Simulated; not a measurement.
# Ag18In9La9, LDA: a self-consistent calculation at fixed positions

Program: an electronic-structure code (development build), plane waves with its own PAW datasets. The cell is a slab in vacuum. It was generated, and needn't be a real material.

## Input

Lengths are in Å, energies in eV and positions fractional. Keys for the starting density, mixing and convergence are left out.

```yaml
crystal:
  lattice:
    - [4.893279, 0.0, 0.0]
    - [-2.363324, 4.371185, 0.0]
    - [0.0, 0.0, 44.482226]
  atoms:
    - { symbol: Ag, position: [0.35983, 0.608929, 0.035967] }
    - { symbol: Ag, position: [0.705158, 0.311385, 0.125297] }
    - { symbol: Ag, position: [0.02184, 0.977542, 0.221427] }
    - { symbol: Ag, position: [0.370825, 0.649432, 0.315695] }
    - { symbol: Ag, position: [0.686103, 0.347694, 0.40815] }
    - { symbol: Ag, position: [0.982333, 0.000282, 0.505952] }
    - { symbol: Ag, position: [0.313633, 0.671282, 0.595972] }
    - { symbol: Ag, position: [0.661648, 0.343907, 0.688038] }
    - { symbol: Ag, position: [0.990999, 0.048574, 0.782312] }
    - { symbol: Ag, position: [0.008391, 0.973472, 0.081299] }
    - { symbol: Ag, position: [0.35154, 0.660527, 0.176559] }
    - { symbol: Ag, position: [0.66617, 0.303245, 0.269685] }
    - { symbol: Ag, position: [0.980127, 0.99328, 0.358534] }
    - { symbol: Ag, position: [0.343475, 0.67763, 0.45637] }
    - { symbol: Ag, position: [0.64263, 0.34581, 0.551626] }
    - { symbol: Ag, position: [0.960597, 0.99585, 0.642194] }
    - { symbol: Ag, position: [0.263263, 0.653834, 0.734924] }
    - { symbol: Ag, position: [0.654134, 0.374895, 0.831557] }
    - { symbol: In, position: [0.014951, 0.960502, 0.00963] }
    - { symbol: In, position: [0.369686, 0.621884, 0.1031] }
    - { symbol: In, position: [0.675765, 0.291737, 0.197629] }
    - { symbol: In, position: [0.013206, 0.969983, 0.29372] }
    - { symbol: In, position: [0.32163, 0.651536, 0.382705] }
    - { symbol: In, position: [0.653936, 0.357421, 0.483207] }
    - { symbol: In, position: [0.003442, 0.03132, 0.572649] }
    - { symbol: In, position: [0.302291, 0.685242, 0.667844] }
    - { symbol: In, position: [0.646648, 0.36315, 0.761634] }
    - { symbol: La, position: [0.692971, 0.274646, 0.057117] }
    - { symbol: La, position: [0.048007, 0.997439, 0.150896] }
    - { symbol: La, position: [0.358987, 0.671483, 0.248718] }
    - { symbol: La, position: [0.641407, 0.318165, 0.336155] }
    - { symbol: La, position: [0.981356, 0.963305, 0.429869] }
    - { symbol: La, position: [0.326094, 0.706172, 0.527164] }
    - { symbol: La, position: [0.659122, 0.378207, 0.620311] }
    - { symbol: La, position: [0.991375, 0.039756, 0.715223] }
    - { symbol: La, position: [0.34209, 0.713722, 0.80627] }
kpoints:
  mp_grid: { grid: [4, 4, 1], shift: [0.0, 0.5, 0.0] }
magnetization:
  spin_polarized: false
scf:
  occupations: { method: fermi_dirac, width: 0.0258 }
  lower_state_search: "off"
hamiltonian:
  pseudopotentials: { kind: paw }
  xc: lda
basis:
  ecutwfc: 420
```

## Result

- Free energy: -238054.4880 eV per cell, -6612.6247 eV per atom (its zero depends on the PAW datasets)
- Energy extrapolated to zero smearing: -238054.4650 eV per cell
- Valence electrons: 558
- k-points at the start of the run: 8
- Spin: not polarised

Electrons near each atom are the smooth valence density's integral over a sphere (radii in Å: Ag 1.40, In 1.40, La 1.40). The spheres may overlap, only waves up to 11 Å⁻¹ are summed, and the values aren't ionic charges.

| Atom | Electrons |
|---|---|
| Ag 1 | 18.11 |
| Ag 2 | 18.14 |
| Ag 3 | 18.11 |
| Ag 4 | 18.23 |
| Ag 5 | 18.13 |
| Ag 6 | 18.15 |
| Ag 7 | 18.14 |
| Ag 8 | 18.14 |
| Ag 9 | 18.16 |
| Ag 10 | 18.16 |
| Ag 11 | 18.12 |
| Ag 12 | 18.18 |
| Ag 13 | 18.16 |
| Ag 14 | 18.10 |
| Ag 15 | 18.16 |
| Ag 16 | 18.13 |
| Ag 17 | 18.18 |
| Ag 18 | 18.04 |
| In 19 | 11.34 |
| In 20 | 11.50 |
| In 21 | 11.47 |
| In 22 | 11.55 |
| In 23 | 11.49 |
| In 24 | 11.47 |
| In 25 | 11.51 |
| In 26 | 11.50 |
| In 27 | 11.50 |
| La 28 | 8.29 |
| La 29 | 8.26 |
| La 30 | 8.28 |
| La 31 | 8.34 |
| La 32 | 8.25 |
| La 33 | 8.30 |
| La 34 | 8.30 |
| La 35 | 8.30 |
| La 36 | 8.21 |

Long-wave Fourier components of the smooth valence density, as its integral over the cell times exp(-iG·r), in electrons:

| h k l | d, Å | Re | Im |
|---|---|---|---|
| 0 0 1 | 44.482 | -87.9 | -46.1 |
| 0 0 2 | 22.241 | -50.0 | -73.3 |
| 0 0 3 | 14.827 | -2.60 | -63.9 |
| 0 0 4 | 11.121 | 15.5 | -52.3 |
| 0 0 5 | 8.896 | 13.2 | -11.4 |
| 0 0 6 | 7.414 | 6.28 | -4.20 |
| 0 0 7 | 6.355 | -11.0 | -2.28 |
| 0 0 8 | 5.560 | -15.0 | -8.01 |
| 0 0 9 | 4.942 | 0.17 | -6.41 |
| 0 0 10 | 4.448 | 12.1 | -3.68 |
| 0 1 0 | 4.371 | -7.29 | 1.48 |
| 0 1 1 | 4.350 | 11.0 | -13.9 |
| 0 1 -1 | 4.350 | -8.42 | 9.07 |
| 1 0 0 | 4.304 | -0.52 | 4.74 |

This state isn't known to be the ground state.
